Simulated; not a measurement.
# Lu2O6B2, a composed functional: a self-consistent calculation at fixed positions

Program: an electronic-structure code (development build), plane waves with its own PAW datasets. The cell is strained, with displaced atoms. It was generated, and needn't be a real material.

## Input

Lengths are in Å, energies in eV and positions fractional. Keys for the starting density, mixing and convergence are left out.

```yaml
crystal:
  lattice:
    - [2.393996, 4.199285, -0.060017]
    - [-2.261745, 4.12293, -0.034915]
    - [-2.333426, 1.288596, 5.24631]
  atoms:
    - { symbol: Lu, position: [0.997367, 0.006473, 0.002295] }
    - { symbol: Lu, position: [0.509145, 0.997331, 0.497396] }
    - { symbol: O, position: [0.9679, 0.78735, 0.737858] }
    - { symbol: O, position: [0.250969, 0.214578, 0.74538] }
    - { symbol: O, position: [0.513349, 0.50968, 0.751654] }
    - { symbol: O, position: [0.010198, 0.231994, 0.254542] }
    - { symbol: O, position: [0.75939, 0.771181, 0.248436] }
    - { symbol: O, position: [0.470076, 0.497563, 0.25562] }
    - { symbol: B, position: [0.254073, 0.501161, 0.748665] }
    - { symbol: B, position: [0.757744, 0.499761, 0.251713] }
kpoints:
  mp_grid: { grid: [5, 5, 4], shift: [0.5, 0.5, 0.5] }
magnetization:
  spin_polarized: false
scf:
  occupations: { method: fermi_dirac }
  lower_state_search: "off"
hamiltonian:
  pseudopotentials: { kind: paw }
  xc: { exchange: r2scan, correlation: pbesol }
basis:
  ecutwfc: 500
```

## Result

- Free energy: -33261.3412 eV per cell, -3326.1341 eV per atom (its zero depends on the PAW datasets)
- Energy extrapolated to zero smearing: -33261.3412 eV per cell
- Valence electrons: 92
- k-points at the start of the run: 50
- Spin: not polarised

Electrons near each atom are the smooth valence density's integral over a sphere (radii in Å: Lu 1.40, O 0.95, B 1.15). The spheres may overlap, only waves up to 11 Å⁻¹ are summed, and the values aren't ionic charges.

| Atom | Electrons |
|---|---|
| Lu 1 | 23.18 |
| Lu 2 | 23.26 |
| O 3 | 6.09 |
| O 4 | 6.02 |
| O 5 | 6.10 |
| O 6 | 6.19 |
| O 7 | 6.11 |
| O 8 | 6.01 |
| B 9 | 6.24 |
| B 10 | 6.68 |

Long-wave Fourier components of the smooth valence density, as the integral over the cell of the density times exp(-iG·r), in electrons:

| h k l | d, Å | Re | Im |
|---|---|---|---|
| 0 0 1 | 5.248 | -0.89 | -0.67 |
| 1 1 0 | 4.043 | 0.48 | 0.51 |
| 1 0 0 | 3.965 | 0.33 | 1.62 |
| 0 1 1 | 3.881 | -0.40 | -0.64 |
| 1 0 -1 | 3.679 | 27.1 | -0.01 |
| 1 1 1 | 3.643 | 28.6 | -1.32 |
| 0 1 0 | 3.574 | 28.2 | -0.24 |
| 1 1 -1 | 2.892 | 41.5 | -1.45 |
| 1 0 1 | 2.817 | 41.4 | -1.05 |
| 0 1 2 | 2.805 | 41.6 | -1.07 |
| 0 0 2 | 2.624 | 4.65 | -0.27 |
| 1 0 -2 | 2.526 | -0.17 | 2.69 |
| 1 1 2 | 2.484 | 0.40 | -0.12 |
| 0 1 -1 | 2.478 | 0.32 | -1.26 |

This state isn't known to be the ground state.
